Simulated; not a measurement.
# K4Ni2O4, PBE +U: a self-consistent calculation at fixed positions

Program: an electronic-structure code (development build), plane waves with its own PAW datasets. The cell matches entry 1530497 of the Crystallography Open Database, at 0.998 times its volume per atom.

## Input

Lengths are in Å, energies in eV and positions fractional. Keys for the starting density, mixing and convergence are left out.

```yaml
crystal:
  lattice:
    - [0.0, 0.0, 12.82823171]
    - [3.9496693, 0.0, 0.0]
    - [0.0, 3.9496693, 0.0]
  atoms:
    - { symbol: K, position: [0.1574, 0.5, 0.5] }
    - { symbol: K, position: [0.6574, 0.0, 0.0] }
    - { symbol: K, position: [0.3426, 0.0, 0.0] }
    - { symbol: K, position: [0.8426, 0.5, 0.5] }
    - { symbol: Ni, position: [0.0, 0.0, 0.0], spin: 2.0 }
    - { symbol: Ni, position: [0.5, 0.5, 0.5], spin: -2.0 }
    - { symbol: O, position: [0.3686, 0.5, 0.5] }
    - { symbol: O, position: [0.8686, 0.0, 0.0] }
    - { symbol: O, position: [0.1314, 0.0, 0.0] }
    - { symbol: O, position: [0.6314, 0.5, 0.5] }
kpoints:
  mp_grid: { grid: [2, 5, 5], shift: [0.0, 0.5, 0.5] }
magnetization:
  spin_polarized: true
scf:
  occupations: { method: gaussian, width: 0.1069 }
hamiltonian:
  pseudopotentials: { kind: paw }
  xc: pbe
  hubbard:
    projectors: all-electron-ortho-atomic
    sites: [{ species: Ni, l: d, u_eff: 5.35 }]
basis:
  ecutwfc: 420
```

## Result

- Free energy: -20098.0380 eV per cell, -2009.8038 eV per atom (its zero depends on the PAW datasets)
- Energy extrapolated to zero smearing: -20098.0380 eV per cell
- Valence electrons: 96
- k-points at the start of the run: 12
- Spin: collinear
- Total spin moment of the cell: about 0.0 μB

Electrons near each atom are the smooth valence density's integral over a sphere (radii in Å: K 1.40, Ni 1.38, O 0.95). The spheres may overlap, only waves up to 11 Å⁻¹ are summed, and the values aren't ionic charges. The spin moments are the program's own, from other spheres that don't overlap.

| Atom | Electrons | Spin moment, μB |
|---|---|---|
| K 1 | 7.86 | 0.00 |
| K 2 | 7.86 | 0.00 |
| K 3 | 7.86 | 0.00 |
| K 4 | 7.86 | 0.00 |
| Ni 5 | 18.65 | 1.33 |
| Ni 6 | 18.65 | -1.33 |
| O 7 | 5.67 | -0.23 |
| O 8 | 5.67 | 0.23 |
| O 9 | 5.67 | 0.23 |
| O 10 | 5.67 | -0.23 |

Long-wave Fourier components of the smooth valence density, as its integral over the cell times exp(-iG·r), in electrons:

| h k l | d, Å | Re | Im |
|---|---|---|---|
| 2 0 0 | 6.414 | 19.4 | 0.00 |
| 1 0 1 | 3.775 | 30.2 | 0.00 |
| 1 0 -1 | 3.775 | 30.2 | 0.00 |
| 1 1 0 | 3.775 | 30.2 | 0.00 |
| 1 -1 0 | 3.775 | 30.2 | 0.00 |
| 4 0 0 | 3.207 | -5.85 | 0.00 |
| 3 0 1 | 2.901 | 31.9 | 0.00 |
| 3 0 -1 | 2.901 | 31.9 | 0.00 |
| 3 1 0 | 2.901 | 31.9 | 0.00 |
| 3 -1 0 | 2.901 | 31.9 | 0.00 |
| 0 1 1 | 2.793 | 61.9 | 0.00 |
| 0 1 -1 | 2.793 | 61.9 | 0.00 |
| 2 1 1 | 2.561 | 16.4 | 0.00 |
| 2 1 -1 | 2.561 | 16.4 | 0.00 |

This state isn't known to be the ground state.
